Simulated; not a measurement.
# Tb2N2Sb, a composed functional: a self-consistent calculation at fixed positions

Program: an electronic-structure code (development build), plane waves with its own PAW datasets. The cell is a known structure type with other elements put in, at an estimated volume. It was generated, and needn't be a real material.

## Input

Lengths are in Å, energies in eV and positions fractional. Keys for the starting density, mixing and convergence are left out.

```yaml
crystal:
  lattice:
    - [0.0, 3.97520565, 0.0]
    - [3.97520565, 0.0, 0.0]
    - [1.98760332, 1.98760332, -6.29042534]
  atoms:
    - { symbol: Tb, position: [0.344, 0.344, 0.312] }
    - { symbol: Tb, position: [0.656, 0.656, 0.688] }
    - { symbol: "N", position: [0.75, 0.25, 0.5] }
    - { symbol: "N", position: [0.25, 0.75, 0.5] }
    - { symbol: Sb, position: [0.0, 0.0, 0.0] }
kpoints:
  mp_grid: { grid: [5, 5, 3], shift: [0.0, 0.0, 0.5] }
magnetization:
  spin_polarized: false
scf:
  occupations: { method: fermi_dirac, width: 0.1154 }
  lower_state_search: "off"
hamiltonian:
  pseudopotentials: { kind: paw }
  xc: { exchange: rpbe, correlation: pbe }
basis:
  ecutwfc: 420
```

## Result

- Free energy: -27167.8817 eV per cell, -5433.5763 eV per atom (its zero depends on the PAW datasets)
- Energy extrapolated to zero smearing: -27167.1067 eV per cell
- Valence electrons: 63
- k-points at the start of the run: 24
- Spin: not polarised

Electrons near each atom are the smooth valence density's integral over a sphere (radii in Å: Tb 1.40, N 1.02, Sb 1.40). The spheres may overlap, only waves up to 11 Å⁻¹ are summed, and the values aren't ionic charges.

| Atom | Electrons |
|---|---|
| Tb 1 | 17.00 |
| Tb 2 | 17.00 |
| N 3 | 4.71 |
| N 4 | 4.71 |
| Sb 5 | 13.01 |

Long-wave Fourier components of the smooth valence density, as its integral over the cell times exp(-iG·r), in electrons:

| h k l | d, Å | Re | Im |
|---|---|---|---|
| 0 0 1 | 6.290 | -8.93 | 0.00 |
| 0 1 0 | 3.791 | -4.56 | 0.00 |
| 0 1 1 | 3.791 | -4.56 | 0.00 |
| 1 0 0 | 3.791 | -4.56 | 0.00 |
| 1 0 1 | 3.791 | -4.56 | 0.00 |
| 0 0 2 | 3.145 | -0.77 | 0.00 |
| 0 1 2 | 2.885 | 30.7 | 0.00 |
| 0 1 -1 | 2.885 | 30.7 | 0.00 |
| 1 0 2 | 2.885 | 30.7 | 0.00 |
| 1 0 -1 | 2.885 | 30.7 | 0.00 |
| 1 1 1 | 2.811 | 23.8 | 0.00 |
| 1 -1 0 | 2.811 | 23.8 | 0.00 |
| 1 1 0 | 2.566 | 5.80 | 0.00 |
| 1 1 2 | 2.566 | 5.80 | 0.00 |

This state isn't known to be the ground state.
